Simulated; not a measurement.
# Pt3BRu, PBE with spin-orbit coupling: a self-consistent calculation at fixed positions

Program: an electronic-structure code (development build), plane waves with its own PAW datasets. The cell is a known structure type with other elements put in, at an estimated volume. It was generated, and needn't be a real material.

## Input

Lengths are in Å, energies in eV and positions fractional. Keys for the starting density, mixing and convergence are left out.

```yaml
crystal:
  lattice:
    - [3.657753, 0.0, 0.0]
    - [0.0, 3.657753, 0.0]
    - [0.0, 0.0, 4.633765]
  atoms:
    - { symbol: Pt, position: [0.0, 0.5, 0.5] }
    - { symbol: Pt, position: [0.5, 0.0, 0.5] }
    - { symbol: B, position: [0.5, 0.5, 0.665] }
    - { symbol: Ru, position: [0.0, 0.0, 0.0], spin: 2, spin_axis: [0.0, 0.0, 1.0] }
    - { symbol: Pt, position: [0.5, 0.5, 0.1076] }
kpoints:
  mp_grid: { grid: [5, 5, 4], shift: [0.5, 0.5, 0.0] }
magnetization:
  noncollinear: true
  spin_orbit: true
scf:
  occupations: { method: fermi_dirac }
hamiltonian:
  pseudopotentials: { kind: paw_fr }
  xc: pbe
basis:
  ecutwfc: 420
```

## Result

- Free energy: -43706.3117 eV per cell, -8741.2623 eV per atom (its zero depends on the PAW datasets)
- Energy extrapolated to zero smearing: -43706.2207 eV per cell
- Valence electrons: 73
- k-points at the start of the run: 19
- Spin: spinor wavefunctions
- Total spin moment of the cell: about (0.0, 0.0, 0.2) μB

Electrons near each atom are the smooth valence density's integral over a sphere (radii in Å: Pt 1.40, B 1.15, Ru 1.40). The spheres may overlap, only waves up to 11 Å⁻¹ are summed, and the values aren't ionic charges. The spin moments are the program's own, under a smooth weight round each atom that overlaps its neighbours', so an atom can show some of a neighbour's spin and they needn't add up to the total.

| Atom | Electrons | Spin moment (x, y, z), μB |
|---|---|---|
| Pt 1 | 17.79 | 0.00, 0.00, 0.01 |
| Pt 2 | 17.79 | 0.00, 0.00, 0.01 |
| B 3 | 4.07 | 0.00, 0.00, 0.00 |
| Ru 4 | 15.10 | 0.00, 0.00, 0.13 |
| Pt 5 | 17.57 | 0.00, 0.00, 0.01 |

Long-wave Fourier components of the smooth valence density, as its integral over the cell times exp(-iG·r), in electrons:

| h k l | d, Å | Re | Im |
|---|---|---|---|
| 0 0 1 | 4.634 | -5.78 | -7.10 |
| 0 1 0 | 3.658 | -3.16 | 0.00 |
| 1 0 0 | 3.658 | -3.16 | 0.00 |
| 0 1 1 | 2.871 | 1.78 | 5.32 |
| 0 1 -1 | 2.871 | 1.78 | -5.32 |
| 1 0 1 | 2.871 | 1.78 | 5.32 |
| 1 0 -1 | 2.871 | 1.78 | -5.32 |
| 1 1 0 | 2.586 | 0.07 | 0.00 |
| 1 -1 0 | 2.586 | 0.07 | 0.00 |
| 0 0 2 | 2.317 | 24.6 | -8.68 |
| 1 1 1 | 2.258 | 28.0 | -4.17 |
| 1 1 -1 | 2.258 | 28.0 | 4.17 |
| 1 -1 1 | 2.258 | 28.0 | -4.17 |
| 1 -1 -1 | 2.258 | 28.0 | 4.17 |

This state isn't known to be the ground state.
